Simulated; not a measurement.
# TlS2Cr, a composed functional: a self-consistent calculation at fixed positions

Program: an electronic-structure code (development build), plane waves with its own PAW datasets. The cell is strained, with displaced atoms. It was generated, and needn't be a real material.

## Input

Lengths are in Å, energies in eV and positions fractional. Keys for the starting density, mixing and convergence are left out.

```yaml
crystal:
  lattice:
    - [3.643916, 0.000528, -0.005021]
    - [-1.821501, 3.167004, 0.005649]
    - [-1.832175, 1.062974, 7.547358]
  atoms:
    - { symbol: Tl, position: [0.208965, 0.869563, 0.443651] }
    - { symbol: S, position: [0.446058, 0.725806, 0.110788] }
    - { symbol: Cr, position: [0.029582, 0.005359, 0.038496] }
    - { symbol: S, position: [0.668712, 0.386607, 0.81779] }
kpoints:
  mp_grid: { grid: [6, 6, 3], shift: [0.5, 0.0, 0.0] }
magnetization:
  spin_polarized: false
scf:
  occupations: { method: cold, width: 0.0484 }
  lower_state_search: "off"
hamiltonian:
  pseudopotentials: { kind: paw }
  xc:
    exchange: { pbe: { weight: 1.0, kappa: 1.239, mu: 0.1985 } }
    correlation: pbe
basis:
  ecutwfc: 420
```

## Result

- Free energy: -16591.0698 eV per cell, -4147.7674 eV per atom (its zero depends on the PAW datasets)
- Energy extrapolated to zero smearing: -16591.0697 eV per cell
- Valence electrons: 39
- k-points at the start of the run: 54
- Spin: not polarised

Electrons near each atom are the smooth valence density's integral over a sphere (radii in Å: Tl 1.40, S 1.32, Cr 1.40). The spheres may overlap, only waves up to 11 Å⁻¹ are summed, and the values aren't ionic charges.

| Atom | Electrons |
|---|---|
| Tl 1 | 11.17 |
| S 2 | 5.77 |
| Cr 3 | 13.91 |
| S 4 | 5.11 |

Long-wave Fourier components of the smooth valence density, as its integral over the cell times exp(-iG·r), in electrons:

| h k l | d, Å | Re | Im |
|---|---|---|---|
| 0 0 1 | 7.544 | 8.02 | -5.61 |
| 0 0 2 | 3.772 | 14.0 | -0.31 |
| 0 1 0 | 3.136 | 12.1 | 5.94 |
| 1 -1 -1 | 3.129 | 10.4 | 6.44 |
| 1 0 0 | 3.128 | 7.32 | -7.24 |
| 0 1 1 | 3.052 | 8.59 | -9.34 |
| 1 0 -1 | 3.044 | 10.3 | 7.39 |
| 1 -1 0 | 3.039 | 4.59 | -7.33 |
| 1 -1 -2 | 2.762 | -1.23 | 2.79 |
| 0 1 -1 | 2.761 | -0.66 | 1.48 |
| 1 0 1 | 2.756 | 0.17 | 2.12 |
| 0 1 2 | 2.597 | 11.3 | 1.98 |
| 1 0 -2 | 2.592 | 7.60 | -5.01 |
| 1 -1 1 | 2.586 | 11.4 | 3.04 |

This state isn't known to be the ground state.
